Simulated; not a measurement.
# Sm8Ag8, r2SCAN: a self-consistent calculation at fixed positions

Program: an electronic-structure code (development build), plane waves with its own PAW datasets. The cell is a crystal's, with a point defect. It was generated, and needn't be a real material.

## Input

Lengths are in Å, energies in eV and positions fractional. Keys for the starting density, mixing and convergence are left out.

```yaml
crystal:
  lattice:
    - [7.362589, -0.049227, -0.007953]
    - [-0.049227, 7.532094, -0.064214]
    - [-0.007953, -0.064214, 7.274037]
  atoms:
    - { symbol: Sm, position: [0.008968, 0.004521, 0.00128] }
    - { symbol: Ag, position: [0.003851, 0.511247, 0.990552] }
    - { symbol: Ag, position: [0.500797, 0.002786, 0.995866] }
    - { symbol: Ag, position: [0.496205, 0.991389, 0.510431] }
    - { symbol: Ag, position: [0.497135, 0.500778, 0.987964] }
    - { symbol: Ag, position: [0.489822, 0.491096, 0.500722] }
    - { symbol: Ag, position: [0.995814, 0.999235, 0.502763] }
    - { symbol: Ag, position: [0.000468, 0.4961, 0.503486] }
    - { symbol: Sm, position: [0.254209, 0.251007, 0.247052] }
    - { symbol: Sm, position: [0.252203, 0.745244, 0.251619] }
    - { symbol: Sm, position: [0.75299, 0.246195, 0.263013] }
    - { symbol: Sm, position: [0.746162, 0.253657, 0.750724] }
    - { symbol: Sm, position: [0.741262, 0.745047, 0.256825] }
    - { symbol: Ag, position: [0.746838, 0.74097, 0.749474] }
    - { symbol: Sm, position: [0.247434, 0.255871, 0.747743] }
    - { symbol: Sm, position: [0.250575, 0.747524, 0.752062] }
kpoints:
  mp_grid: { grid: [3, 3, 3], shift: [0.0, 0.5, 0.5] }
magnetization:
  spin_polarized: false
scf:
  occupations: { method: fermi_dirac }
  lower_state_search: standard
hamiltonian:
  pseudopotentials: { kind: paw }
  xc: r2scan
basis:
  ecutwfc: 500
```

## Result

- Free energy: -126858.8481 eV per cell, -7928.6780 eV per atom (its zero depends on the PAW datasets)
- Energy extrapolated to zero smearing: -126858.2816 eV per cell
- Valence electrons: 280
- k-points at the start of the run: 14
- Spin: not polarised

Electrons near each atom are the smooth valence density's integral over a sphere (radii in Å: Sm 1.40, Ag 1.40). The spheres may overlap, only waves up to 11 Å⁻¹ are summed, and the values aren't ionic charges.

| Atom | Electrons |
|---|---|
| Sm 1 | 13.90 |
| Ag 2 | 18.10 |
| Ag 3 | 18.10 |
| Ag 4 | 18.10 |
| Ag 5 | 18.11 |
| Ag 6 | 18.13 |
| Ag 7 | 18.10 |
| Ag 8 | 18.11 |
| Sm 9 | 13.73 |
| Sm 10 | 13.73 |
| Sm 11 | 13.72 |
| Sm 12 | 13.71 |
| Sm 13 | 13.68 |
| Ag 14 | 17.93 |
| Sm 15 | 13.74 |
| Sm 16 | 13.72 |

Long-wave Fourier components of the smooth valence density, as its integral over the cell times exp(-iG·r), in electrons:

| h k l | d, Å | Re | Im |
|---|---|---|---|
| 0 1 0 | 7.531 | -6.11 | 3.73 |
| 1 0 0 | 7.362 | -5.07 | 0.91 |
| 0 0 1 | 7.273 | -5.18 | 8.28 |
| 1 -1 0 | 5.300 | 0.11 | 1.35 |
| 0 1 -1 | 5.278 | 0.31 | 3.63 |
| 1 1 0 | 5.230 | -7.68 | 0.69 |
| 0 1 1 | 5.187 | -7.70 | -0.99 |
| 1 0 -1 | 5.180 | 0.03 | -1.11 |
| 1 0 1 | 5.168 | -7.83 | -2.74 |
| 1 -1 1 | 4.305 | -2.49 | 0.49 |
| 1 1 -1 | 4.274 | -4.78 | 5.62 |
| 1 -1 -1 | 4.262 | -5.06 | -5.09 |
| 1 1 1 | 4.219 | -3.92 | -5.01 |
| 0 2 0 | 3.765 | 24.5 | -1.60 |

This state isn't known to be the ground state.
